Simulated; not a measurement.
# P2I6, Hartree-Fock: a self-consistent calculation at fixed positions

Program: an electronic-structure code (development build), plane waves with its own PAW datasets. The cell is a known structure type with other elements put in, then strained and with its atoms displaced. It was generated, and needn't be a real material.

## Input

Lengths are in Å, energies in eV and positions fractional. Keys for the starting density, mixing and convergence are left out.

```yaml
crystal:
  lattice:
    - [3.557831, 6.167176, 0.002955]
    - [-3.569061, 6.173659, -0.002601]
    - [0.009252, -4.113409, 7.078618]
  atoms:
    - { symbol: P, position: [0.195583, 0.179415, 0.570668] }
    - { symbol: P, position: [0.779751, 0.816975, 0.358455] }
    - { symbol: I, position: [0.43439, 0.038432, 0.223102] }
    - { symbol: I, position: [0.775869, 0.450571, 0.239104] }
    - { symbol: I, position: [0.047649, 0.774543, 0.219109] }
    - { symbol: I, position: [0.557545, 0.949271, 0.711809] }
    - { symbol: I, position: [0.249186, 0.588672, 0.753669] }
    - { symbol: I, position: [0.956138, 0.286956, 0.72824] }
kpoints:
  mp_grid: { grid: [2, 2, 2], shift: [0, 0, 0] }
magnetization:
  spin_polarized: false
scf:
  occupations: { method: fermi_dirac }
hamiltonian:
  pseudopotentials: { kind: paw }
  xc: hf
basis:
  ecutwfc: 420
```

## Result

The hybrid ran on the mesh above. Its free energy and density were then corrected to a 3×3×3 mesh, by adding the change that a PBE run showed between the two meshes.

- Free energy: -46185.2270 eV per cell, -5773.1534 eV per atom (its zero depends on the PAW datasets)
- Valence electrons: 112
- k-points at the start of the run: 8
- Spin: not polarised

Electrons near each atom are the smooth valence density's integral over a sphere (radii in Å: P 1.39, I 1.40). The spheres may overlap, only waves up to 11 Å⁻¹ are summed, and the values aren't ionic charges.

| Atom | Electrons |
|---|---|
| P 1 | 4.58 |
| P 2 | 4.70 |
| I 3 | 15.24 |
| I 4 | 15.15 |
| I 5 | 15.11 |
| I 6 | 15.16 |
| I 7 | 15.06 |
| I 8 | 15.26 |

Long-wave Fourier components of the smooth valence density, as its integral over the cell times exp(-iG·r), in electrons:

| h k l | d, Å | Re | Im |
|---|---|---|---|
| 0 0 1 | 7.079 | -5.03 | -1.34 |
| 0 1 0 | 5.929 | 3.54 | 4.68 |
| 1 1 -1 | 5.925 | 6.65 | 3.09 |
| 1 0 0 | 5.924 | 5.26 | -1.14 |
| 0 1 -1 | 5.342 | -15.0 | 8.48 |
| 1 1 0 | 5.335 | -16.8 | -5.38 |
| 1 0 -1 | 5.330 | -13.3 | 0.03 |
| 1 0 1 | 4.026 | 12.0 | -3.77 |
| 1 1 -2 | 4.024 | 12.4 | -3.63 |
| 0 1 1 | 4.024 | 6.89 | -1.16 |
| 1 2 -1 | 3.566 | -19.4 | 8.37 |
| 1 -1 0 | 3.563 | -32.2 | -1.20 |
| 2 1 -1 | 3.560 | -29.8 | 9.83 |
| 0 0 2 | 3.539 | -64.1 | -17.0 |

This state isn't known to be the ground state.
